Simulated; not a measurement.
# Ag6Se4Rb2, a composed functional: a self-consistent calculation at fixed positions

Program: an electronic-structure code (development build), plane waves with its own PAW datasets. The cell is disordered. It was generated, and needn't be a real material.

## Input

Lengths are in Å, energies in eV and positions fractional. Keys for the starting density, mixing and convergence are left out.

```yaml
crystal:
  lattice:
    - [5.89215, -0.99031, 0.01623]
    - [-0.857249, 8.750048, 0.083829]
    - [0.156447, -1.094463, 6.256519]
  atoms:
    - { symbol: Ag, position: [0.328948, 0.662986, 0.558679] }
    - { symbol: Ag, position: [0.236537, 0.990371, 0.621267] }
    - { symbol: Se, position: [0.12507, 0.448311, 0.040491] }
    - { symbol: Se, position: [0.619405, 0.737567, 0.226185] }
    - { symbol: Se, position: [0.590862, 0.328346, 0.358824] }
    - { symbol: Se, position: [0.189597, 0.168909, 0.014988] }
    - { symbol: Ag, position: [0.856554, 0.631529, 0.486438] }
    - { symbol: Ag, position: [0.696063, 0.827285, 0.840412] }
    - { symbol: Rb, position: [0.627301, 0.430215, 0.876623] }
    - { symbol: Rb, position: [0.163187, 0.821127, 0.103563] }
    - { symbol: Ag, position: [0.832788, 0.118965, 0.6697] }
    - { symbol: Ag, position: [0.770069, 0.068346, 0.215253] }
kpoints:
  mp_grid: { grid: [3, 2, 3], shift: [0.0, 0.5, 0.0] }
magnetization:
  spin_polarized: false
scf:
  occupations: { method: cold, width: 0.0434 }
  lower_state_search: "off"
hamiltonian:
  pseudopotentials: { kind: paw }
  xc:
    exchange: { pbe: { weight: 1.0, kappa: 1.224, mu: 0.2132 } }
    correlation: { pbe: { weight: 1.0, beta: 0.032 } }
basis:
  ecutwfc: 420
```

## Result

- Free energy: -74136.5261 eV per cell, -6178.0438 eV per atom (its zero depends on the PAW datasets)
- Energy extrapolated to zero smearing: -74136.5264 eV per cell
- Valence electrons: 196
- k-points at the start of the run: 9
- Spin: not polarised

Electrons near each atom are the smooth valence density's integral over a sphere (radii in Å: Ag 1.40, Se 1.40, Rb 1.40). The spheres may overlap, only waves up to 11 Å⁻¹ are summed, and the values aren't ionic charges.

| Atom | Electrons |
|---|---|
| Ag 1 | 17.93 |
| Ag 2 | 17.88 |
| Se 3 | 14.87 |
| Se 4 | 15.01 |
| Se 5 | 14.84 |
| Se 6 | 14.85 |
| Ag 7 | 17.99 |
| Ag 8 | 18.01 |
| Rb 9 | 7.56 |
| Rb 10 | 7.54 |
| Ag 11 | 17.87 |
| Ag 12 | 17.96 |

Long-wave Fourier components of the smooth valence density, as its integral over the cell times exp(-iG·r), in electrons:

| h k l | d, Å | Re | Im |
|---|---|---|---|
| 0 1 0 | 8.384 | 15.0 | 13.2 |
| 0 0 1 | 6.266 | -8.49 | -0.72 |
| 1 0 0 | 5.767 | 0.33 | 22.0 |
| 1 -1 0 | 5.446 | 12.6 | 19.7 |
| 0 1 -1 | 5.442 | 10.9 | -32.6 |
| 0 1 1 | 4.682 | -1.82 | -3.13 |
| 1 -1 1 | 4.363 | 17.8 | 29.7 |
| 1 0 1 | 4.272 | 21.4 | -0.23 |
| 1 1 0 | 4.269 | 4.62 | -5.25 |
| 1 0 -1 | 4.216 | -3.34 | -17.0 |
| 0 2 0 | 4.192 | -6.98 | -26.1 |
| 1 -2 0 | 3.898 | 17.9 | 7.53 |
| 1 -1 -1 | 3.897 | 19.6 | 24.2 |
| 0 2 -1 | 3.765 | -1.00 | 19.9 |

This state isn't known to be the ground state.
